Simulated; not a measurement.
# Nd2Ni4, PBE: a self-consistent calculation at fixed positions

Program: an electronic-structure code (development build), plane waves with its own PAW datasets. The cell matches entry 1522930 of the Crystallography Open Database, at 0.980 times its volume per atom.

## Input

Lengths are in Å, energies in eV and positions fractional. Keys for the starting density, mixing and convergence are left out.

```yaml
crystal:
  lattice:
    - [0.0, 3.608358, 3.608358]
    - [3.608358, 0.0, 3.608358]
    - [3.608358, 3.608358, 0.0]
  atoms:
    - { symbol: Nd, position: [0.0, 0.0, 0.0] }
    - { symbol: Nd, position: [0.25, 0.25, 0.25] }
    - { symbol: Ni, position: [0.625, 0.625, 0.625] }
    - { symbol: Ni, position: [0.125, 0.625, 0.625] }
    - { symbol: Ni, position: [0.625, 0.625, 0.125] }
    - { symbol: Ni, position: [0.625, 0.125, 0.625] }
kpoints:
  mp_grid: { grid: [4, 4, 4], shift: [0.0, 0.0, 0.0] }
magnetization:
  spin_polarized: false
scf:
  occupations: { method: fermi_dirac }
  lower_state_search: "off"
hamiltonian:
  pseudopotentials: { kind: paw }
  xc: pbe
basis:
  ecutwfc: 420
```

## Result

- Free energy: -38020.4816 eV per cell, -6336.7469 eV per atom (its zero depends on the PAW datasets)
- Energy extrapolated to zero smearing: -38019.9685 eV per cell
- Valence electrons: 100
- k-points at the start of the run: 8
- Spin: not polarised

Electrons near each atom are the smooth valence density's integral over a sphere (radii in Å: Nd 1.40, Ni 1.38). The spheres may overlap, only waves up to 11 Å⁻¹ are summed, and the values aren't ionic charges.

| Atom | Electrons |
|---|---|
| Nd 1 | 11.74 |
| Nd 2 | 11.74 |
| Ni 3 | 17.73 |
| Ni 4 | 17.73 |
| Ni 5 | 17.73 |
| Ni 6 | 17.73 |

Long-wave Fourier components of the smooth valence density, as its integral over the cell times exp(-iG·r), in electrons:

| h k l | d, Å | Re | Im |
|---|---|---|---|
| 1 1 1 | 4.167 | -12.7 | -12.7 |
| 0 0 1 | 4.167 | -12.7 | 12.7 |
| 0 1 0 | 4.167 | -12.7 | 12.7 |
| 1 0 0 | 4.167 | -12.7 | 12.7 |
| 1 1 2 | 2.551 | 10.3 | 0.00 |
| 1 -1 0 | 2.551 | 10.3 | 0.00 |
| 0 1 -1 | 2.551 | 10.3 | 0.00 |
| 1 0 -1 | 2.551 | 10.3 | 0.00 |
| 1 2 1 | 2.551 | 10.3 | 0.00 |
| 2 1 1 | 2.551 | 10.3 | 0.00 |
| 0 2 1 | 2.176 | 19.6 | 19.6 |
| 1 -1 1 | 2.176 | 19.6 | -19.6 |
| 1 -1 -1 | 2.176 | 19.6 | 19.6 |
| 2 0 1 | 2.176 | 19.6 | 19.6 |

This state isn't known to be the ground state.
